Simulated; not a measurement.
# TiF6Mg, PBE with spin-orbit coupling: a self-consistent calculation at fixed positions

Program: an electronic-structure code (development build), plane waves with its own PAW datasets. The cell is a known structure type with other elements put in, then strained and with its atoms displaced. It was generated, and needn't be a real material.

## Input

Lengths are in Å, energies in eV and positions fractional. Keys for the starting density, mixing and convergence are left out.

```yaml
crystal:
  lattice:
    - [5.169827, 0.023966, -0.012617]
    - [-2.564158, 4.429104, 0.069515]
    - [-0.024694, -2.897915, 4.307413]
  atoms:
    - { symbol: Ti, position: [0.994828, 0.982001, 0.998908], spin: 1, spin_axis: [-0.00476, -0.5582, 0.82969] }
    - { symbol: F, position: [0.251081, 0.905484, 0.777317] }
    - { symbol: F, position: [0.86281, 0.100226, 0.758432] }
    - { symbol: F, position: [0.63961, 0.500276, 0.752197] }
    - { symbol: F, position: [0.759727, 0.106789, 0.248421] }
    - { symbol: F, position: [0.155732, 0.902229, 0.244854] }
    - { symbol: F, position: [0.341205, 0.476164, 0.248502] }
    - { symbol: Mg, position: [0.490242, 0.996185, 0.482224] }
kpoints:
  mp_grid: { grid: [4, 5, 4], shift: [0.5, 0.0, 0.5] }
magnetization:
  noncollinear: true
  spin_orbit: true
scf:
  occupations: { method: fermi_dirac, width: 0.0103 }
hamiltonian:
  pseudopotentials: { kind: paw_fr }
  xc: pbe
basis:
  ecutwfc: 420
```

## Result

- Free energy: -9284.6061 eV per cell, -1160.5758 eV per atom (its zero depends on the PAW datasets)
- Energy extrapolated to zero smearing: -9284.6061 eV per cell
- Valence electrons: 64
- k-points at the start of the run: 80
- Spin: spinor wavefunctions, with every site's spin moment under 0.01 μB

Electrons near each atom are the smooth valence density's integral over a sphere (radii in Å: Ti 1.40, F 0.96, Mg 1.40). The spheres may overlap, only waves up to 11 Å⁻¹ are summed, and the values aren't ionic charges.

| Atom | Electrons |
|---|---|
| Ti 1 | 12.46 |
| F 2 | 6.76 |
| F 3 | 6.74 |
| F 4 | 6.75 |
| F 5 | 6.77 |
| F 6 | 6.81 |
| F 7 | 6.74 |
| Mg 8 | 10.11 |

Long-wave Fourier components of the smooth valence density, as its integral over the cell times exp(-iG·r), in electrons:

| h k l | d, Å | Re | Im |
|---|---|---|---|
| 0 0 1 | 4.348 | 2.65 | -0.94 |
| 1 0 0 | 4.255 | 1.24 | -1.10 |
| 1 -1 0 | 4.236 | 2.10 | -1.11 |
| 0 1 -1 | 4.167 | 2.91 | 1.98 |
| 0 1 0 | 3.720 | 23.1 | -0.28 |
| 1 0 -1 | 3.679 | 23.1 | -0.64 |
| 1 -1 1 | 3.644 | 21.9 | 0.43 |
| 1 -1 -1 | 2.654 | 6.74 | -2.17 |
| 1 0 1 | 2.651 | 6.98 | 0.31 |
| 0 1 -2 | 2.593 | 7.27 | -0.90 |
| 2 -1 0 | 2.585 | -1.02 | 1.54 |
| 1 1 -1 | 2.579 | 0.50 | -0.71 |
| 1 -2 1 | 2.558 | -0.51 | 0.71 |
| 0 1 1 | 2.278 | -0.51 | 0.18 |

This state isn't known to be the ground state.
